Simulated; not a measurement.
# Sr2F2Bi2S4, a composed functional: a self-consistent calculation at fixed positions

Program: an electronic-structure code (development build), plane waves with its own PAW datasets. The cell is a slab in vacuum. It was generated, and needn't be a real material.

## Input

Lengths are in Å, energies in eV and positions fractional. Keys for the starting density, mixing and convergence are left out.

```yaml
crystal:
  lattice:
    - [4.078807, 0.0, 0.0]
    - [0.305477, -13.788256, 0.0]
    - [0.0, 0.0, 14.118124]
  atoms:
    - { symbol: Sr, position: [0.209385, 0.104613, 0.080011] }
    - { symbol: Sr, position: [0.744738, 0.883623, 0.254841] }
    - { symbol: F, position: [0.733915, 0.014872, 0.078713] }
    - { symbol: F, position: [0.262632, 0.005203, 0.248658] }
    - { symbol: Bi, position: [0.265274, 0.61333, 0.073218] }
    - { symbol: Bi, position: [0.774371, 0.344313, 0.236375] }
    - { symbol: S, position: [0.248306, 0.379301, 0.067396] }
    - { symbol: S, position: [0.818054, 0.62811, 0.239523] }
    - { symbol: S, position: [0.288237, 0.818448, 0.074623] }
    - { symbol: S, position: [0.724774, 0.180655, 0.217528] }
kpoints:
  mp_grid: { grid: [5, 2, 1], shift: [0.5, 0.5, 0.0] }
magnetization:
  spin_polarized: false
scf:
  occupations: { method: methfessel_paxton, width: 0.0116 }
  lower_state_search: "off"
hamiltonian:
  pseudopotentials: { kind: paw }
  xc: { exchange: { slater: 0.58, b88: 0.42 }, correlation: pbe }
basis:
  ecutwfc: 420
```

## Result

- Free energy: -36382.4152 eV per cell, -3638.2415 eV per atom (its zero depends on the PAW datasets)
- Energy extrapolated to zero smearing: -36382.4151 eV per cell
- Valence electrons: 88
- k-points at the start of the run: 5
- Spin: not polarised

Electrons near each atom are the smooth valence density's integral over a sphere (radii in Å: Sr 1.40, F 0.96, Bi 1.40, S 1.32). The spheres may overlap, only waves up to 11 Å⁻¹ are summed, and the values aren't ionic charges.

| Atom | Electrons |
|---|---|
| Sr 1 | 8.01 |
| Sr 2 | 7.90 |
| F 3 | 6.66 |
| F 4 | 6.62 |
| Bi 5 | 12.51 |
| Bi 6 | 12.74 |
| S 7 | 4.95 |
| S 8 | 4.94 |
| S 9 | 5.01 |
| S 10 | 5.36 |

Long-wave Fourier components of the smooth valence density, as the integral over the cell of the density times exp(-iG·r), in electrons:

| h k l | d, Å | Re | Im |
|---|---|---|---|
| 0 0 1 | 14.118 | 40.7 | -61.8 |
| 0 1 0 | 13.788 | 5.99 | -2.60 |
| 0 1 1 | 9.864 | -4.14 | -3.63 |
| 0 1 -1 | 9.864 | 5.69 | 7.78 |
| 0 0 2 | 7.059 | -15.4 | -36.2 |
| 0 2 0 | 6.894 | 6.71 | -2.31 |
| 0 1 2 | 6.284 | -4.41 | 6.90 |
| 0 1 -2 | 6.284 | -3.73 | 9.69 |
| 0 2 1 | 6.195 | 9.03 | -13.6 |
| 0 2 -1 | 6.195 | 1.56 | -7.40 |
| 0 2 2 | 4.932 | -6.32 | -18.9 |
| 0 2 -2 | 4.932 | 13.5 | -11.0 |
| 0 0 3 | 4.706 | -0.94 | -0.81 |
| 0 3 0 | 4.596 | 20.2 | 3.16 |

This state isn't known to be the ground state.
